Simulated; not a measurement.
# ScCu2Ge, HSE06: a self-consistent calculation at fixed positions

Program: an electronic-structure code (development build), plane waves with its own PAW datasets. The cell is a known structure type with other elements put in, then strained and with its atoms displaced. It was generated, and needn't be a real material.

## Input

Lengths are in Å, energies in eV and positions fractional. Keys for the starting density, mixing and convergence are left out.

```yaml
crystal:
  lattice:
    - [0.009109, 3.151277, 3.146206]
    - [3.159578, -0.013262, 3.168576]
    - [3.137978, 3.152048, 0.008338]
  atoms:
    - { symbol: Sc, position: [0.480504, 0.496431, 0.490502] }
    - { symbol: Cu, position: [0.264243, 0.256665, 0.221607], spin: 1.0 }
    - { symbol: Cu, position: [0.760631, 0.755648, 0.734303], spin: 1.0 }
    - { symbol: Ge, position: [0.008763, 0.020191, 0.976424] }
kpoints:
  mp_grid: { grid: [3, 3, 3], shift: [0, 0, 0] }
magnetization:
  spin_polarized: true
scf:
  occupations: { method: fermi_dirac }
hamiltonian:
  pseudopotentials: { kind: paw }
  xc: hse06
basis:
  ecutwfc: 420
```

## Result

The hybrid ran on the mesh above. Its free energy and density were then corrected to a 5×5×5 mesh, by adding the change that a PBE run showed between the two meshes.

- Free energy: -19681.3145 eV per cell, -4920.3286 eV per atom (its zero depends on the PAW datasets)
- Valence electrons: 63
- k-points at the start of the run: 14
- Spin: collinear, with every site's spin moment under 0.01 μB

Electrons near each atom are the smooth valence density's integral over a sphere (radii in Å: Sc 1.40, Cu 1.40, Ge 1.40). The spheres may overlap, only waves up to 11 Å⁻¹ are summed, and the values aren't ionic charges.

| Atom | Electrons |
|---|---|
| Sc 1 | 9.62 |
| Cu 2 | 18.72 |
| Cu 3 | 18.71 |
| Ge 4 | 12.91 |

Long-wave Fourier components of the smooth valence density, as its integral over the cell times exp(-iG·r), in electrons:

| h k l | d, Å | Re | Im |
|---|---|---|---|
| 0 1 0 | 3.662 | 3.22 | -1.53 |
| 1 1 1 | 3.641 | 2.76 | -1.88 |
| 0 0 1 | 3.628 | 4.56 | 1.32 |
| 1 0 0 | 3.627 | 3.10 | -1.47 |
| 1 0 1 | 3.158 | -13.5 | 0.32 |
| 1 1 0 | 3.153 | -13.5 | 2.67 |
| 0 1 1 | 3.144 | -13.3 | -2.23 |
| 1 2 1 | 2.237 | 37.1 | -0.65 |
| 0 1 -1 | 2.236 | 36.6 | -6.69 |
| 1 -1 0 | 2.233 | 37.2 | 0.04 |
| 2 1 1 | 2.227 | 36.9 | -0.63 |
| 1 1 2 | 2.224 | 36.6 | 6.03 |
| 1 0 -1 | 2.216 | 36.3 | -6.60 |
| 1 -1 1 | 1.909 | 3.75 | 0.98 |

This state isn't known to be the ground state.
